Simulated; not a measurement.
# Se2CeRb, PBE: a self-consistent calculation at fixed positions

Program: an electronic-structure code (development build), plane waves with its own PAW datasets. The cell is disordered. It was generated, and needn't be a real material.

## Input

Lengths are in Å, energies in eV and positions fractional. Keys for the starting density, mixing and convergence are left out.

```yaml
crystal:
  lattice:
    - [4.206243, 0.244131, 0.863157]
    - [0.052989, 5.51591, 0.132324]
    - [-0.21958, -0.594844, 5.645094]
  atoms:
    - { symbol: Se, position: [0.35416, 0.113348, 0.555262] }
    - { symbol: Se, position: [0.681973, 0.516949, 0.988244] }
    - { symbol: Ce, position: [0.850065, 0.504827, 0.469523] }
    - { symbol: Rb, position: [0.13682, 0.949603, 0.063765] }
kpoints:
  mp_grid: { grid: [4, 4, 3], shift: [0.0, 0.0, 0.0] }
magnetization:
  spin_polarized: false
scf:
  occupations: { method: fermi_dirac }
  lower_state_search: "off"
hamiltonian:
  pseudopotentials: { kind: paw }
  xc: pbe
basis:
  ecutwfc: 420
```

## Result

- Free energy: -20785.6646 eV per cell, -5196.4162 eV per atom (its zero depends on the PAW datasets)
- Energy extrapolated to zero smearing: -20785.4968 eV per cell
- Valence electrons: 53
- k-points at the start of the run: 26
- Spin: not polarised

Electrons near each atom are the smooth valence density's integral over a sphere (radii in Å: Se 1.40, Ce 1.40, Rb 1.40). The spheres may overlap, only waves up to 11 Å⁻¹ are summed, and the values aren't ionic charges.

| Atom | Electrons |
|---|---|
| Se 1 | 14.98 |
| Se 2 | 15.05 |
| Ce 3 | 9.24 |
| Rb 4 | 7.53 |

Long-wave Fourier components of the smooth valence density, as its integral over the cell times exp(-iG·r), in electrons:

| h k l | d, Å | Re | Im |
|---|---|---|---|
| 0 0 1 | 5.587 | -1.23 | 1.58 |
| 0 1 0 | 5.480 | -5.40 | -5.49 |
| 1 0 0 | 4.233 | -5.52 | 2.82 |
| 0 1 -1 | 4.109 | -14.0 | 9.33 |
| 0 1 1 | 3.741 | -7.10 | 11.9 |
| 1 0 1 | 3.673 | 3.52 | 7.04 |
| 1 1 0 | 3.497 | -7.29 | -21.0 |
| 1 -1 0 | 3.220 | 5.38 | -29.7 |
| 1 0 -1 | 3.138 | -0.13 | 15.9 |
| 1 1 1 | 3.068 | 19.9 | -11.0 |
| 1 -1 1 | 3.034 | 11.2 | 1.57 |
| 1 1 -1 | 2.869 | 18.7 | -2.43 |
| 0 0 2 | 2.793 | 24.6 | -6.26 |
| 0 2 0 | 2.740 | 18.4 | -10.4 |

This state isn't known to be the ground state.
